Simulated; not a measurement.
# Nb2Si2Rh, PBE with spin-orbit coupling: a self-consistent calculation at fixed positions

Program: an electronic-structure code (development build), plane waves with its own PAW datasets. The cell is a known structure type with other elements put in, at an estimated volume. It was generated, and needn't be a real material.

## Input

Lengths are in Å, energies in eV and positions fractional. Keys for the starting density, mixing and convergence are left out.

```yaml
crystal:
  lattice:
    - [0.0, 3.949919, 0.0]
    - [3.949919, 0.0, 0.0]
    - [1.974959, 1.974959, -4.726623]
  atoms:
    - { symbol: Nb, position: [0.75, 0.25, 0.5], spin: 1, spin_axis: [0.35973, 0.35973, -0.86093] }
    - { symbol: Nb, position: [0.25, 0.75, 0.5], spin: 1, spin_axis: [0.35973, 0.35973, -0.86093] }
    - { symbol: Si, position: [0.37, 0.37, 0.26] }
    - { symbol: Si, position: [0.63, 0.63, 0.74] }
    - { symbol: Rh, position: [0.0, 0.0, 0.0], spin: 1, spin_axis: [0.35973, 0.35973, -0.86093] }
kpoints:
  mp_grid: { grid: [5, 5, 4], shift: [0.0, 0.0, 0.5] }
magnetization:
  noncollinear: true
  spin_orbit: true
scf:
  occupations: { method: fermi_dirac, width: 0.0623 }
hamiltonian:
  pseudopotentials: { kind: paw_fr }
  xc: pbe
basis:
  ecutwfc: 420
```

## Result

- Free energy: -16778.1418 eV per cell, -3355.6284 eV per atom (its zero depends on the PAW datasets)
- Energy extrapolated to zero smearing: -16778.1043 eV per cell
- Valence electrons: 51
- k-points at the start of the run: 30
- Spin: spinor wavefunctions, with every site's spin moment under 0.01 μB

Electrons near each atom are the smooth valence density's integral over a sphere (radii in Å: Nb 1.40, Si 1.40, Rh 1.40). The spheres may overlap, only waves up to 11 Å⁻¹ are summed, and the values aren't ionic charges.

| Atom | Electrons |
|---|---|
| Nb 1 | 12.24 |
| Nb 2 | 12.24 |
| Si 3 | 4.49 |
| Si 4 | 4.49 |
| Rh 5 | 16.00 |

Long-wave Fourier components of the smooth valence density, as its integral over the cell times exp(-iG·r), in electrons:

| h k l | d, Å | Re | Im |
|---|---|---|---|
| 0 0 1 | 4.727 | -6.17 | 0.00 |
| 0 1 0 | 3.645 | 9.98 | 0.00 |
| 1 0 0 | 3.645 | 9.98 | 0.00 |
| 0 1 1 | 3.645 | 9.98 | 0.00 |
| 1 0 1 | 3.645 | 9.98 | 0.00 |
| 1 -1 0 | 2.793 | -0.72 | 0.00 |
| 1 1 1 | 2.793 | -0.71 | 0.00 |
| 0 1 -1 | 2.463 | 9.84 | 0.00 |
| 1 0 -1 | 2.463 | 9.84 | 0.00 |
| 0 1 2 | 2.463 | 9.84 | 0.00 |
| 1 0 2 | 2.463 | 9.84 | 0.00 |
| 1 1 0 | 2.405 | 18.6 | 0.00 |
| 1 -1 1 | 2.405 | 18.6 | 0.00 |
| 1 -1 -1 | 2.405 | 18.6 | 0.00 |

This state isn't known to be the ground state.
